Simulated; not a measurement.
# SrTiO3, a composed functional: a self-consistent calculation at fixed positions

Program: an electronic-structure code (development build), plane waves with its own PAW datasets. The cell is a known structure type with other elements put in, then strained and with its atoms displaced. It was generated, and needn't be a real material.

## Input

Lengths are in Å, energies in eV and positions fractional. Keys for the starting density, mixing and convergence are left out.

```yaml
crystal:
  lattice:
    - [3.912432, 0.090547, 0.125842]
    - [0.090547, 4.012105, 0.023089]
    - [0.125842, 0.023089, 4.065779]
  atoms:
    - { symbol: Sr, position: [0.991047, 0.927548, 0.00621], spin: 0.0 }
    - { symbol: Ti, position: [0.523282, 0.485117, 0.489318], spin: 1.0 }
    - { symbol: O, position: [0.497099, 0.475201, 0.980267], spin: 0.0 }
    - { symbol: O, position: [0.959001, 0.530734, 0.509791], spin: 0.0 }
    - { symbol: O, position: [0.434284, 0.98578, 0.488144], spin: 0.0 }
kpoints:
  mp_grid: { grid: [3, 3, 3], shift: [0, 0, 0] }
magnetization:
  spin_polarized: true
scf:
  occupations: { method: fermi_dirac }
hamiltonian:
  pseudopotentials: { kind: paw }
  xc:
    exchange: hjs_pbesol
    correlation: pbesol
    exx: { coeff: 0.18, omega: 0.191 }
basis:
  ecutwfc: 420
```

## Result

The hybrid ran on the mesh above. Its free energy and density were then corrected to a 5×5×5 mesh, by adding the change that a PBEsol run showed between the two meshes.

- Free energy: -7677.9615 eV per cell, -1535.5923 eV per atom (its zero depends on the PAW datasets)
- Valence electrons: 40
- k-points at the start of the run: 14
- Spin: collinear, with every site's spin moment under 0.01 μB

Electrons near each atom are the smooth valence density's integral over a sphere (radii in Å: Sr 1.40, Ti 1.40, O 0.95). The spheres may overlap, only waves up to 11 Å⁻¹ are summed, and the values aren't ionic charges.

| Atom | Electrons |
|---|---|
| Sr 1 | 8.04 |
| Ti 2 | 11.92 |
| O 3 | 5.70 |
| O 4 | 5.78 |
| O 5 | 5.69 |

Long-wave Fourier components of the smooth valence density, as its integral over the cell times exp(-iG·r), in electrons:

| h k l | d, Å | Re | Im |
|---|---|---|---|
| 0 0 1 | 4.059 | -7.63 | -0.24 |
| 0 1 0 | 4.009 | -8.05 | 2.60 |
| 1 0 0 | 3.904 | -7.30 | 0.73 |
| 1 0 1 | 2.906 | 6.52 | 0.07 |
| 0 1 1 | 2.866 | 6.44 | -0.18 |
| 1 1 0 | 2.862 | 6.72 | 0.10 |
| 0 1 -1 | 2.839 | 6.18 | 1.46 |
| 1 -1 0 | 2.736 | 6.59 | -7.01 |
| 1 0 -1 | 2.730 | 6.28 | -0.50 |
| 1 1 1 | 2.399 | 7.76 | 4.70 |
| 1 -1 1 | 2.309 | 7.64 | 2.40 |
| 1 1 -1 | 2.283 | 7.50 | 4.42 |
| 1 -1 -1 | 2.230 | 7.35 | 2.31 |
| 0 0 2 | 2.030 | 16.3 | 1.31 |

This state isn't known to be the ground state.
